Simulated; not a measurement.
# Cd4P5Br2, PBE: a self-consistent calculation at fixed positions

Program: an electronic-structure code (development build), plane waves with its own PAW datasets. The cell is a crystal's, with a point defect. It was generated, and needn't be a real material.

## Input

Lengths are in Å, energies in eV and positions fractional. Keys for the starting density, mixing and convergence are left out.

```yaml
crystal:
  lattice:
    - [3.930035, 4.477795, -0.05695]
    - [3.897775, -4.449124, 0.032493]
    - [1.327985, 0.077735, -7.188304]
  atoms:
    - { symbol: Cd, position: [0.167351, 0.849064, 0.991448] }
    - { symbol: Cd, position: [0.826867, 0.155934, 0.448491] }
    - { symbol: Cd, position: [0.63083, 0.322774, 0.933119] }
    - { symbol: Cd, position: [0.355034, 0.68546, 0.405906] }
    - { symbol: P, position: [0.180614, 0.022781, 0.699171] }
    - { symbol: P, position: [0.070188, 0.156322, 0.177629] }
    - { symbol: P, position: [0.065401, 0.470871, 0.00599] }
    - { symbol: P, position: [0.41478, 0.353471, 0.185425] }
    - { symbol: P, position: [0.319255, 0.392559, 0.712216] }
    - { symbol: Br, position: [0.602061, 0.890134, 0.917859] }
    - { symbol: Br, position: [0.897923, 0.636395, 0.438765] }
kpoints:
  mp_grid: { grid: [3, 3, 3], shift: [0.0, 0.5, 0.5] }
magnetization:
  spin_polarized: false
scf:
  occupations: { method: fermi_dirac }
  lower_state_search: "off"
hamiltonian:
  pseudopotentials: { kind: paw }
  xc: pbe
basis:
  ecutwfc: 420
```

## Result

- Free energy: -42359.5376 eV per cell, -3850.8671 eV per atom (its zero depends on the PAW datasets)
- Energy extrapolated to zero smearing: -42359.4722 eV per cell
- Valence electrons: 119
- k-points at the start of the run: 14
- Spin: not polarised

Electrons near each atom are the smooth valence density's integral over a sphere (radii in Å: Cd 1.40, P 1.39, Br 1.40). The spheres may overlap, only waves up to 11 Å⁻¹ are summed, and the values aren't ionic charges.

| Atom | Electrons |
|---|---|
| Cd 1 | 19.24 |
| Cd 2 | 18.71 |
| Cd 3 | 19.04 |
| Cd 4 | 18.62 |
| P 5 | 4.53 |
| P 6 | 4.98 |
| P 7 | 4.80 |
| P 8 | 4.78 |
| P 9 | 4.41 |
| Br 10 | 6.16 |
| Br 11 | 6.08 |

Long-wave Fourier components of the smooth valence density, as its integral over the cell times exp(-iG·r), in electrons:

| h k l | d, Å | Re | Im |
|---|---|---|---|
| 0 0 1 | 7.183 | 7.47 | -6.55 |
| 1 0 0 | 5.837 | -2.24 | -6.08 |
| 0 1 0 | 5.817 | 2.87 | -2.03 |
| 1 0 1 | 4.914 | -9.36 | -12.2 |
| 0 1 1 | 4.829 | 9.16 | -0.36 |
| 1 -1 0 | 4.463 | -22.2 | -0.75 |
| 0 1 -1 | 4.264 | -4.65 | -4.45 |
| 1 0 -1 | 4.224 | -0.37 | -2.84 |
| 1 1 0 | 3.846 | 50.5 | 1.95 |
| 1 -1 1 | 3.825 | 16.2 | -38.7 |
| 1 -1 -1 | 3.757 | -16.3 | -44.5 |
| 1 1 1 | 3.686 | -3.00 | -3.34 |
| 0 0 2 | 3.591 | 42.1 | 34.9 |
| 1 0 2 | 3.292 | -5.11 | -4.90 |

This state isn't known to be the ground state.
